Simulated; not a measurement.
# Pt4Sm4Pb2O, a composed functional: a self-consistent calculation at fixed positions

Program: an electronic-structure code (development build), plane waves with its own PAW datasets. The cell is a crystal's, with a point defect. It was generated, and needn't be a real material.

## Input

Lengths are in Å, energies in eV and positions fractional. Keys for the starting density, mixing and convergence are left out.

```yaml
crystal:
  lattice:
    - [8.007048, 0.030004, -0.023166]
    - [0.030004, 7.982212, -0.117598]
    - [-0.01115, -0.0566, 4.004456]
  atoms:
    - { symbol: Pt, position: [0.365891, 0.867717, 0.01086] }
    - { symbol: Pt, position: [0.129591, 0.388253, 0.981825] }
    - { symbol: Pt, position: [0.620376, 0.140993, 0.021467] }
    - { symbol: Pt, position: [0.874213, 0.611554, 0.000366] }
    - { symbol: Sm, position: [0.167295, 0.687837, 0.516301] }
    - { symbol: Sm, position: [0.337402, 0.20369, 0.491693] }
    - { symbol: Sm, position: [0.817878, 0.311711, 0.506302] }
    - { symbol: Sm, position: [0.679708, 0.832252, 0.465851] }
    - { symbol: Pb, position: [0.987722, 0.986835, 0.994506] }
    - { symbol: Pb, position: [0.49177, 0.49077, 0.987379] }
    - { symbol: O, position: [0.015851, 0.973093, 0.475714] }
kpoints:
  mp_grid: { grid: [3, 3, 5], shift: [0.5, 0.0, 0.0] }
magnetization:
  spin_polarized: false
scf:
  occupations: { method: fermi_dirac }
  lower_state_search: "off"
hamiltonian:
  pseudopotentials: { kind: paw }
  xc: { exchange: { slater: 0.22, rpbe: 0.78 }, correlation: pbesol }
basis:
  ecutwfc: 420
```

## Result

- Free energy: -106943.6380 eV per cell, -9722.1489 eV per atom (its zero depends on the PAW datasets)
- Energy extrapolated to zero smearing: -106942.0175 eV per cell
- Valence electrons: 170
- k-points at the start of the run: 23
- Spin: not polarised

Electrons near each atom are the smooth valence density's integral over a sphere (radii in Å: Pt 1.40, Sm 1.40, Pb 1.40, O 0.95). The spheres may overlap, only waves up to 11 Å⁻¹ are summed, and the values aren't ionic charges.

| Atom | Electrons |
|---|---|
| Pt 1 | 16.90 |
| Pt 2 | 16.95 |
| Pt 3 | 16.98 |
| Pt 4 | 16.94 |
| Sm 5 | 13.69 |
| Sm 6 | 13.69 |
| Sm 7 | 13.69 |
| Sm 8 | 13.65 |
| Pb 9 | 12.37 |
| Pb 10 | 12.05 |
| O 11 | 5.74 |

Long-wave Fourier components of the smooth valence density, as its integral over the cell times exp(-iG·r), in electrons:

| h k l | d, Å | Re | Im |
|---|---|---|---|
| 1 0 0 | 8.007 | 5.06 | -0.21 |
| 0 1 0 | 7.980 | 2.23 | -0.62 |
| 1 1 0 | 5.673 | -8.68 | 9.00 |
| 1 -1 0 | 5.631 | -14.6 | -4.00 |
| 2 0 0 | 4.003 | -2.42 | 1.51 |
| 0 0 1 | 4.003 | 24.6 | -2.25 |
| 0 2 0 | 3.990 | -6.04 | 7.94 |
| 0 1 -1 | 3.620 | -8.91 | 5.85 |
| 2 1 0 | 3.589 | 0.13 | -0.90 |
| 1 0 -1 | 3.588 | -8.05 | -4.58 |
| 1 2 0 | 3.582 | 20.7 | 2.10 |
| 1 0 1 | 3.573 | -0.89 | 2.52 |
| 2 -1 0 | 3.568 | 9.31 | -0.92 |
| 1 -2 0 | 3.561 | -0.56 | 0.03 |

This state isn't known to be the ground state.
